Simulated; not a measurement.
# NbGe2, PBEsol: a self-consistent calculation at fixed positions

Program: an electronic-structure code (development build), plane waves with its own PAW datasets. The cell is a known structure type with other elements put in, at an estimated volume. It was generated, and needn't be a real material.

## Input

Lengths are in Å, energies in eV and positions fractional. Keys for the starting density, mixing and convergence are left out.

```yaml
crystal:
  lattice:
    - [-2.32527215, 2.50959245, 0.0]
    - [2.32527215, 0.0, 4.76712392]
    - [2.32527215, 2.50959245, 0.0]
  atoms:
    - { symbol: Nb, position: [0.0, 0.0, 0.0] }
    - { symbol: Ge, position: [0.322, 0.644, 0.678] }
    - { symbol: Ge, position: [0.678, 0.356, 0.322] }
kpoints:
  mp_grid: { grid: [6, 4, 6], shift: [0.5, 0.0, 0.5] }
magnetization:
  spin_polarized: false
scf:
  occupations: { method: fermi_dirac }
  lower_state_search: "off"
hamiltonian:
  pseudopotentials: { kind: paw }
  xc: pbesol
basis:
  ecutwfc: 420
```

## Result

- Free energy: -13002.6385 eV per cell, -4334.2128 eV per atom (its zero depends on the PAW datasets)
- Energy extrapolated to zero smearing: -13002.6120 eV per cell
- Valence electrons: 41
- k-points at the start of the run: 45
- Spin: not polarised

Electrons near each atom are the smooth valence density's integral over a sphere (radii in Å: Nb 1.40, Ge 1.40). The spheres may overlap, only waves up to 11 Å⁻¹ are summed, and the values aren't ionic charges.

| Atom | Electrons |
|---|---|
| Nb 1 | 11.06 |
| Ge 2 | 12.91 |
| Ge 3 | 12.91 |

Long-wave Fourier components of the smooth valence density, as the integral over the cell of the density times exp(-iG·r), in electrons:

| h k l | d, Å | Re | Im |
|---|---|---|---|
| 0 1 0 | 4.767 | -4.78 | 0.00 |
| 0 0 1 | 3.212 | -1.54 | 0.00 |
| 0 1 1 | 3.212 | -1.54 | 0.00 |
| 1 0 0 | 3.212 | -1.54 | 0.00 |
| 1 -1 0 | 3.212 | -1.54 | 0.00 |
| 1 0 1 | 2.510 | 22.6 | 0.00 |
| 0 2 0 | 2.384 | 1.02 | 0.00 |
| 0 1 -1 | 2.325 | 20.7 | 0.00 |
| 0 2 1 | 2.325 | 20.7 | 0.00 |
| 1 1 0 | 2.325 | 20.7 | 0.00 |
| 1 -2 0 | 2.325 | 20.7 | 0.00 |
| 1 -1 -1 | 2.325 | 21.0 | 0.00 |
| 1 1 1 | 2.221 | -5.33 | 0.00 |
| 1 -1 1 | 2.221 | -5.33 | 0.00 |

This state isn't known to be the ground state.
